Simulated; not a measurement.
# Cu8Se6K2, r2SCAN: a self-consistent calculation at fixed positions

Program: an electronic-structure code (development build), plane waves with its own PAW datasets. The cell is a slab in vacuum. It was generated, and needn't be a real material.

## Input

Lengths are in Å, energies in eV and positions fractional. Keys for the starting density, mixing and convergence are left out.

```yaml
crystal:
  lattice:
    - [9.773534, 0.0, 0.0]
    - [-0.070245, 4.010908, 0.0]
    - [0.0, 0.0, 23.21513562]
  atoms:
    - { symbol: Cu, position: [0.18242, 0.076933, 0.46322226] }
    - { symbol: Cu, position: [0.183973, 0.973994, 0.61909745] }
    - { symbol: Cu, position: [0.167038, 0.546566, 0.36811796] }
    - { symbol: Cu, position: [0.172434, 0.553329, 0.55222238] }
    - { symbol: Cu, position: [0.850482, 0.009888, 0.4437966] }
    - { symbol: Cu, position: [0.862991, 0.045586, 0.63385956] }
    - { symbol: Cu, position: [0.842336, 0.505062, 0.37687352] }
    - { symbol: Cu, position: [0.869283, 0.51778, 0.54013449] }
    - { symbol: Se, position: [0.013547, 0.523521, 0.46026936] }
    - { symbol: Se, position: [0.039275, 0.582896, 0.63007063] }
    - { symbol: Se, position: [0.295248, 0.987577, 0.36777552] }
    - { symbol: Se, position: [0.324968, 0.993056, 0.55013859] }
    - { symbol: Se, position: [0.693821, 0.998774, 0.36614044] }
    - { symbol: Se, position: [0.73179, 0.99331, 0.54824215] }
    - { symbol: K, position: [0.511413, 0.497505, 0.46220437] }
    - { symbol: K, position: [0.539939, 0.494906, 0.62949123] }
kpoints:
  mp_grid: { grid: [2, 5, 1], shift: [0.0, 0.0, 0.0] }
magnetization:
  spin_polarized: false
scf:
  occupations: { method: fermi_dirac }
  lower_state_search: "off"
hamiltonian:
  pseudopotentials: { kind: paw }
  xc: r2scan
efield:
  axis: 3
  dipole_correction: true
  amplitude: -0.127
basis:
  ecutwfc: 500
```

## Result

- Free energy: -89005.6747 eV per cell, -5562.8547 eV per atom (its zero depends on the PAW datasets)
- Energy extrapolated to zero smearing: -89005.5672 eV per cell
- Valence electrons: 266
- k-points at the start of the run: 6
- Spin: not polarised

Electrons near each atom are the smooth valence density's integral over a sphere (radii in Å: Cu 1.40, Se 1.40, K 1.40). The spheres may overlap, only waves up to 11 Å⁻¹ are summed, and the values aren't ionic charges.

| Atom | Electrons |
|---|---|
| Cu 1 | 18.44 |
| Cu 2 | 19.09 |
| Cu 3 | 18.50 |
| Cu 4 | 18.83 |
| Cu 5 | 18.53 |
| Cu 6 | 18.30 |
| Cu 7 | 18.41 |
| Cu 8 | 18.61 |
| Se 9 | 15.27 |
| Se 10 | 15.39 |
| Se 11 | 15.13 |
| Se 12 | 15.39 |
| Se 13 | 14.99 |
| Se 14 | 15.15 |
| K 15 | 7.80 |
| K 16 | 7.81 |

Long-wave Fourier components of the smooth valence density, as its integral over the cell times exp(-iG·r), in electrons:

| h k l | d, Å | Re | Im |
|---|---|---|---|
| 0 0 1 | 23.215 | -218 | -2.17 |
| 0 0 2 | 11.608 | 102 | 0.29 |
| 1 0 0 | 9.772 | 74.0 | -9.34 |
| 1 0 1 | 9.007 | -57.4 | 16.6 |
| 1 0 -1 | 9.007 | -65.1 | -0.36 |
| 0 0 3 | 7.738 | 13.6 | 6.20 |
| 1 0 2 | 7.476 | 22.1 | -13.8 |
| 1 0 -2 | 7.476 | 38.6 | 3.77 |
| 1 0 3 | 6.067 | 13.1 | 0.39 |
| 1 0 -3 | 6.067 | -10.3 | 2.15 |
| 0 0 4 | 5.804 | -70.1 | -13.6 |
| 1 0 4 | 4.990 | -29.5 | 16.0 |
| 1 0 -4 | 4.990 | -7.27 | -13.2 |
| 2 0 0 | 4.886 | -61.7 | 4.90 |

This state isn't known to be the ground state.
